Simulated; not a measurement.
# SrPdSi3, HSE06: a self-consistent calculation at fixed positions

Program: an electronic-structure code (development build), plane waves with its own PAW datasets. The cell is a known structure type with other elements put in, at an estimated volume. It was generated, and needn't be a real material.

## Input

Lengths are in Å, energies in eV and positions fractional. Keys for the starting density, mixing and convergence are left out.

```yaml
crystal:
  lattice:
    - [0.0, 4.344805, 0.0]
    - [4.344805, 0.0, 0.0]
    - [2.172403, 2.172403, -5.093127]
  atoms:
    - { symbol: Sr, position: [0.0, 0.0, 0.0] }
    - { symbol: Pd, position: [0.642, 0.642, 0.716] }
    - { symbol: Si, position: [0.745, 0.245, 0.51] }
    - { symbol: Si, position: [0.245, 0.745, 0.51] }
    - { symbol: Si, position: [0.409, 0.409, 0.182] }
kpoints:
  mp_grid: { grid: [3, 3, 2], shift: [0, 0, 0] }
magnetization:
  spin_polarized: false
scf:
  occupations: { method: gaussian, width: 0.0382 }
hamiltonian:
  pseudopotentials: { kind: paw }
  xc: hse06
basis:
  ecutwfc: 420
```

## Result

The hybrid ran on the mesh above. Its free energy and density were then corrected to a 5×5×4 mesh, by adding the change that a PBE run showed between the two meshes.

- Free energy: -12433.3650 eV per cell, -2486.6730 eV per atom (its zero depends on the PAW datasets)
- Valence electrons: 40
- k-points at the start of the run: 8
- Spin: not polarised

Electrons near each atom are the smooth valence density's integral over a sphere (radii in Å: Sr 1.40, Pd 1.40, Si 1.40). The spheres may overlap, only waves up to 11 Å⁻¹ are summed, and the values aren't ionic charges.

| Atom | Electrons |
|---|---|
| Sr 1 | 8.08 |
| Pd 2 | 17.75 |
| Si 3 | 3.30 |
| Si 4 | 3.30 |
| Si 5 | 3.28 |

Long-wave Fourier components of the smooth valence density, as its integral over the cell times exp(-iG·r), in electrons:

| h k l | d, Å | Re | Im |
|---|---|---|---|
| 0 0 1 | 5.093 | 0.00 | 13.0 |
| 0 1 0 | 3.996 | -4.28 | 9.84 |
| 0 1 1 | 3.996 | -4.27 | -9.84 |
| 1 0 0 | 3.996 | -4.28 | 9.84 |
| 1 0 1 | 3.996 | -4.27 | -9.84 |
| 1 1 1 | 3.072 | 15.4 | 0.00 |
| 1 -1 0 | 3.072 | 15.4 | 0.00 |
| 0 1 -1 | 2.675 | 13.5 | 4.01 |
| 1 0 -1 | 2.675 | 13.5 | 4.01 |
| 0 1 2 | 2.675 | 13.5 | -4.01 |
| 1 0 2 | 2.675 | 13.5 | -4.01 |
| 1 1 0 | 2.631 | 3.16 | -9.46 |
| 1 1 2 | 2.631 | 3.16 | 9.46 |
| 1 -1 1 | 2.631 | 3.16 | 9.46 |

This state isn't known to be the ground state.
